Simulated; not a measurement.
# Ag2Sc2O4, a composed functional: a self-consistent calculation at fixed positions

Program: an electronic-structure code (development build), plane waves with its own PAW datasets. The cell is strained, with displaced atoms. It was generated, and needn't be a real material.

## Input

Lengths are in Å, energies in eV and positions fractional. Keys for the starting density, mixing and convergence are left out.

```yaml
crystal:
  lattice:
    - [1.579497, 2.689362, -0.029617]
    - [-1.640297, 2.724465, -0.002689]
    - [-0.103165, -0.07146, 12.123878]
  atoms:
    - { symbol: Ag, position: [0.331251, 0.347826, 0.251128] }
    - { symbol: Ag, position: [0.687432, 0.628173, 0.746076] }
    - { symbol: Sc, position: [0.973242, 0.995174, 0.002027] }
    - { symbol: Sc, position: [0.994386, 0.963468, 0.497426] }
    - { symbol: O, position: [0.332574, 0.328797, 0.080509] }
    - { symbol: O, position: [0.695883, 0.666642, 0.574234] }
    - { symbol: O, position: [0.325564, 0.340543, 0.404436] }
    - { symbol: O, position: [0.682862, 0.674093, 0.91811] }
kpoints:
  mp_grid: { grid: [7, 6, 2], shift: [0.5, 0.0, 0.0] }
magnetization:
  spin_polarized: false
scf:
  occupations: { method: fermi_dirac }
  lower_state_search: "off"
hamiltonian:
  pseudopotentials: { kind: paw }
  xc: { exchange: { rpbe: 0.32, slater: 0.68 }, correlation: lyp }
basis:
  ecutwfc: 420
```

## Result

- Free energy: -21338.6821 eV per cell, -2667.3353 eV per atom (its zero depends on the PAW datasets)
- Energy extrapolated to zero smearing: -21338.6821 eV per cell
- Valence electrons: 84
- k-points at the start of the run: 44
- Spin: not polarised

Electrons near each atom are the smooth valence density's integral over a sphere (radii in Å: Ag 1.40, Sc 1.40, O 0.95). The spheres may overlap, only waves up to 11 Å⁻¹ are summed, and the values aren't ionic charges.

| Atom | Electrons |
|---|---|
| Ag 1 | 18.40 |
| Ag 2 | 18.08 |
| Sc 3 | 10.35 |
| Sc 4 | 10.32 |
| O 5 | 5.75 |
| O 6 | 5.76 |
| O 7 | 5.77 |
| O 8 | 5.72 |

Long-wave Fourier components of the smooth valence density, as the integral over the cell of the density times exp(-iG·r), in electrons:

| h k l | d, Å | Re | Im |
|---|---|---|---|
| 0 0 1 | 12.122 | -0.41 | -0.97 |
| 0 0 2 | 6.061 | -4.10 | 0.28 |
| 0 0 3 | 4.041 | 2.14 | -0.56 |
| 0 0 4 | 3.030 | 29.5 | -0.34 |
| 0 1 0 | 2.794 | -11.9 | 0.55 |
| 1 0 0 | 2.740 | -5.80 | 2.21 |
| 0 1 1 | 2.728 | -24.4 | -2.79 |
| 0 1 -1 | 2.718 | 25.8 | -0.45 |
| 1 1 0 | 2.706 | -8.09 | 3.19 |
| 1 0 -1 | 2.684 | 27.6 | -1.41 |
| 1 0 1 | 2.661 | -28.2 | 1.88 |
| 1 1 -1 | 2.648 | -27.1 | 0.02 |
| 1 1 1 | 2.635 | 27.4 | -0.13 |
| 0 1 2 | 2.546 | 21.1 | 3.20 |

This state isn't known to be the ground state.
